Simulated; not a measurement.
# Se6Tl6B2, r2SCAN: a self-consistent calculation at fixed positions

Program: an electronic-structure code (development build), plane waves with its own PAW datasets. The cell is a slab in vacuum. It was generated, and needn't be a real material.

## Input

Lengths are in Å, energies in eV and positions fractional. Keys for the starting density, mixing and convergence are left out.

```yaml
crystal:
  lattice:
    - [5.794437, 0.0, 0.0]
    - [-1.015976, -6.939017, 0.0]
    - [0.0, 0.0, 25.48836125]
  atoms:
    - { symbol: Se, position: [0.682389, 0.471941, 0.33348554] }
    - { symbol: Se, position: [0.302914, 0.523464, 0.53433976] }
    - { symbol: Se, position: [0.246657, 0.200481, 0.66651446] }
    - { symbol: Se, position: [0.759979, 0.835536, 0.46286649] }
    - { symbol: Se, position: [0.750273, 0.809224, 0.5967555] }
    - { symbol: Se, position: [0.222562, 0.148944, 0.40383349] }
    - { symbol: Tl, position: [0.711072, 0.337732, 0.45915577] }
    - { symbol: Tl, position: [0.197837, 0.63116, 0.66554559] }
    - { symbol: Tl, position: [0.244368, 0.637769, 0.40878086] }
    - { symbol: Tl, position: [0.714491, 0.328513, 0.60833975] }
    - { symbol: Tl, position: [0.772816, 0.985402, 0.33677953] }
    - { symbol: Tl, position: [0.16337, 0.024449, 0.53900881] }
    - { symbol: B, position: [0.376192, 0.247766, 0.33791689] }
    - { symbol: B, position: [0.570166, 0.75699, 0.52782926] }
kpoints:
  mp_grid: { grid: [3, 3, 1], shift: [0.0, 0.0, 0.0] }
magnetization:
  spin_polarized: false
scf:
  occupations: { method: fermi_dirac }
  lower_state_search: "off"
hamiltonian:
  pseudopotentials: { kind: paw }
  xc: r2scan
efield:
  axis: 3
  dipole_correction: true
basis:
  ecutwfc: 500
```

## Result

- Free energy: -101933.7466 eV per cell, -7280.9819 eV per atom (its zero depends on the PAW datasets)
- Energy extrapolated to zero smearing: -101933.6226 eV per cell
- Valence electrons: 180
- k-points at the start of the run: 5
- Spin: not polarised

Electrons near each atom are the smooth valence density's integral over a sphere (radii in Å: Se 1.40, Tl 1.40, B 1.15). The spheres may overlap, only waves up to 11 Å⁻¹ are summed, and the values aren't ionic charges.

| Atom | Electrons |
|---|---|
| Se 1 | 14.87 |
| Se 2 | 14.98 |
| Se 3 | 14.77 |
| Se 4 | 15.07 |
| Se 5 | 15.02 |
| Se 6 | 15.06 |
| Tl 7 | 11.13 |
| Tl 8 | 11.12 |
| Tl 9 | 11.12 |
| Tl 10 | 11.13 |
| Tl 11 | 11.12 |
| Tl 12 | 11.15 |
| B 13 | 2.40 |
| B 14 | 2.68 |

Long-wave Fourier components of the smooth valence density, as the integral over the cell of the density times exp(-iG·r), in electrons:

| h k l | d, Å | Re | Im |
|---|---|---|---|
| 0 0 1 | 25.488 | -136 | -1.11 |
| 0 0 2 | 12.744 | 42.6 | 1.51 |
| 0 0 3 | 8.496 | 27.9 | -1.45 |
| 0 1 0 | 6.939 | -6.65 | -3.46 |
| 0 1 1 | 6.695 | 1.40 | -3.41 |
| 0 1 -1 | 6.695 | 5.42 | -0.74 |
| 0 0 4 | 6.372 | -35.6 | 1.72 |
| 0 1 2 | 6.094 | 7.46 | 15.7 |
| 0 1 -2 | 6.094 | -2.31 | 9.96 |
| 1 0 0 | 5.733 | -4.85 | 0.40 |
| 1 0 1 | 5.593 | 25.7 | 4.85 |
| 1 0 -1 | 5.593 | -18.7 | -6.70 |
| 0 1 3 | 5.374 | -12.0 | -21.6 |
| 0 1 -3 | 5.374 | 3.36 | -13.3 |

This state isn't known to be the ground state.
